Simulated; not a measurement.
# WMnBa2O6, PBE: a self-consistent calculation at fixed positions

Program: an electronic-structure code (development build), plane waves with its own PAW datasets. The cell is a known structure type with other elements put in, then strained and with its atoms displaced. It was generated, and needn't be a real material.

## Input

Lengths are in Å, energies in eV and positions fractional. Keys for the starting density, mixing and convergence are left out.

```yaml
crystal:
  lattice:
    - [-3.018419, 3.05007, 4.132026]
    - [2.945861, -3.050821, 4.081167]
    - [2.922803, 2.955206, -4.132558]
  atoms:
    - { symbol: W, position: [0.01189, 0.015468, 0.013854] }
    - { symbol: Mn, position: [0.546098, 0.48668, 0.02445] }
    - { symbol: Ba, position: [0.679864, 0.234313, 0.448173] }
    - { symbol: Ba, position: [0.2248, 0.721755, 0.443837] }
    - { symbol: O, position: [0.254558, 0.233488, 0.490076] }
    - { symbol: O, position: [0.260528, 0.755599, 0.980185] }
    - { symbol: O, position: [0.729912, 0.766956, 0.500284] }
    - { symbol: O, position: [0.749664, 0.202245, 0.958338] }
    - { symbol: O, position: [0.270568, 0.294977, 0.027812] }
    - { symbol: O, position: [0.790698, 0.790547, 0.01595] }
kpoints:
  mp_grid: { grid: [4, 4, 4], shift: [0.0, 0.5, 0.0] }
magnetization:
  spin_polarized: false
scf:
  occupations: { method: fermi_dirac }
  lower_state_search: "off"
hamiltonian:
  pseudopotentials: { kind: paw }
  xc: pbe
basis:
  ecutwfc: 420
```

## Result

- Free energy: -29593.3952 eV per cell, -2959.3395 eV per atom (its zero depends on the PAW datasets)
- Energy extrapolated to zero smearing: -29593.2905 eV per cell
- Valence electrons: 85
- k-points at the start of the run: 32
- Spin: not polarised

Electrons near each atom are the smooth valence density's integral over a sphere (radii in Å: W 1.40, Mn 1.40, Ba 1.40, O 0.95). The spheres may overlap, only waves up to 11 Å⁻¹ are summed, and the values aren't ionic charges.

| Atom | Electrons |
|---|---|
| W 1 | 12.92 |
| Mn 2 | 14.50 |
| Ba 3 | 7.42 |
| Ba 4 | 7.39 |
| O 5 | 5.66 |
| O 6 | 5.58 |
| O 7 | 5.63 |
| O 8 | 5.69 |
| O 9 | 5.65 |
| O 10 | 5.73 |

Long-wave Fourier components of the smooth valence density, as the integral over the cell of the density times exp(-iG·r), in electrons:

| h k l | d, Å | Re | Im |
|---|---|---|---|
| 0 1 -1 | 4.848 | -1.08 | -3.21 |
| 1 0 0 | 4.845 | -4.04 | 2.09 |
| 1 0 -1 | 4.813 | 2.36 | 1.49 |
| 0 1 0 | 4.734 | -0.06 | -1.79 |
| 1 -1 0 | 4.265 | 20.5 | -2.99 |
| 0 0 1 | 4.129 | 21.1 | -6.06 |
| 1 1 -1 | 4.106 | 21.5 | 0.05 |
| 1 -1 1 | 3.002 | 13.0 | -3.96 |
| 2 0 -1 | 2.976 | 14.2 | 2.04 |
| 0 2 -1 | 2.940 | 15.2 | 4.67 |
| 1 -1 -1 | 2.933 | 15.0 | 2.15 |
| 1 1 -2 | 2.930 | 14.4 | -1.20 |
| 1 1 0 | 2.893 | 14.3 | 3.82 |
| 2 -1 0 | 2.577 | -1.74 | 6.01 |

This state isn't known to be the ground state. Spin polarisation was switched off, and a magnetic state may lie much lower.
